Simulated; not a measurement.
# Cl2Ir2Cu2, PBE: a self-consistent calculation at fixed positions

Program: an electronic-structure code (development build), plane waves with its own PAW datasets. The cell is a known structure type with other elements put in, at an estimated volume. It was generated, and needn't be a real material.

## Input

Lengths are in Å, energies in eV and positions fractional. Keys for the starting density, mixing and convergence are left out.

```yaml
crystal:
  lattice:
    - [3.99380092, 0.0, 0.0]
    - [0.0, 3.30500436, 0.0]
    - [0.0, 0.0, 7.91557672]
  atoms:
    - { symbol: Cl, position: [0.0, 0.0, 0.33] }
    - { symbol: Cl, position: [0.5, 0.5, 0.67] }
    - { symbol: Ir, position: [0.0, 0.0, 0.95], spin: 1, spin_axis: [0.85489, -0.4227, 0.3008] }
    - { symbol: Ir, position: [0.5, 0.5, 0.05], spin: 1, spin_axis: [0.75619, 0.34954, 0.55318] }
    - { symbol: Cu, position: [0.0, 0.5, 0.1], spin: 1, spin_axis: [-0.52604, -0.43857, -0.72865] }
    - { symbol: Cu, position: [0.5, 0.0, 0.9], spin: 1, spin_axis: [0.67079, 0.19119, -0.71658] }
kpoints:
  mp_grid: { grid: [5, 5, 3], shift: [0.5, 0.5, 0.5] }
magnetization:
  noncollinear: true
  spin_orbit: false
scf:
  occupations: { method: fermi_dirac, width: 0.1126 }
hamiltonian:
  pseudopotentials: { kind: paw }
  xc: pbe
basis:
  ecutwfc: 420
```

## Result

- Free energy: -39264.2327 eV per cell, -6544.0388 eV per atom (its zero depends on the PAW datasets)
- Energy extrapolated to zero smearing: -39264.0949 eV per cell
- Valence electrons: 86
- k-points at the start of the run: 27
- Spin: spinor wavefunctions, with every site's spin moment under 0.01 μB

Electrons near each atom are the smooth valence density's integral over a sphere (radii in Å: Cl 1.28, Ir 1.40, Cu 1.40). The spheres may overlap, only waves up to 11 Å⁻¹ are summed, and the values aren't ionic charges.

| Atom | Electrons |
|---|---|
| Cl 1 | 6.14 |
| Cl 2 | 6.14 |
| Ir 3 | 17.44 |
| Ir 4 | 17.44 |
| Cu 5 | 21.57 |
| Cu 6 | 21.57 |

Long-wave Fourier components of the smooth valence density, as its integral over the cell times exp(-iG·r), in electrons:

| h k l | d, Å | Re | Im |
|---|---|---|---|
| 0 0 1 | 7.916 | 52.8 | 0.00 |
| 0 0 2 | 3.958 | 25.0 | 0.00 |
| 1 0 1 | 3.566 | 0.00 | -18.7 |
| 1 0 -1 | 3.566 | 0.00 | 18.7 |
| 0 1 1 | 3.050 | 0.00 | 17.1 |
| 0 1 -1 | 3.050 | 0.00 | -17.1 |
| 1 0 2 | 2.811 | 0.00 | -10.7 |
| 1 0 -2 | 2.811 | 0.00 | 10.7 |
| 0 0 3 | 2.639 | 7.95 | 0.00 |
| 1 1 0 | 2.546 | -4.71 | 0.00 |
| 1 -1 0 | 2.546 | -4.71 | 0.00 |
| 0 1 2 | 2.537 | 0.00 | 39.4 |
| 0 1 -2 | 2.537 | 0.00 | -39.4 |
| 1 1 1 | 2.424 | -8.31 | 0.00 |

This state isn't known to be the ground state.
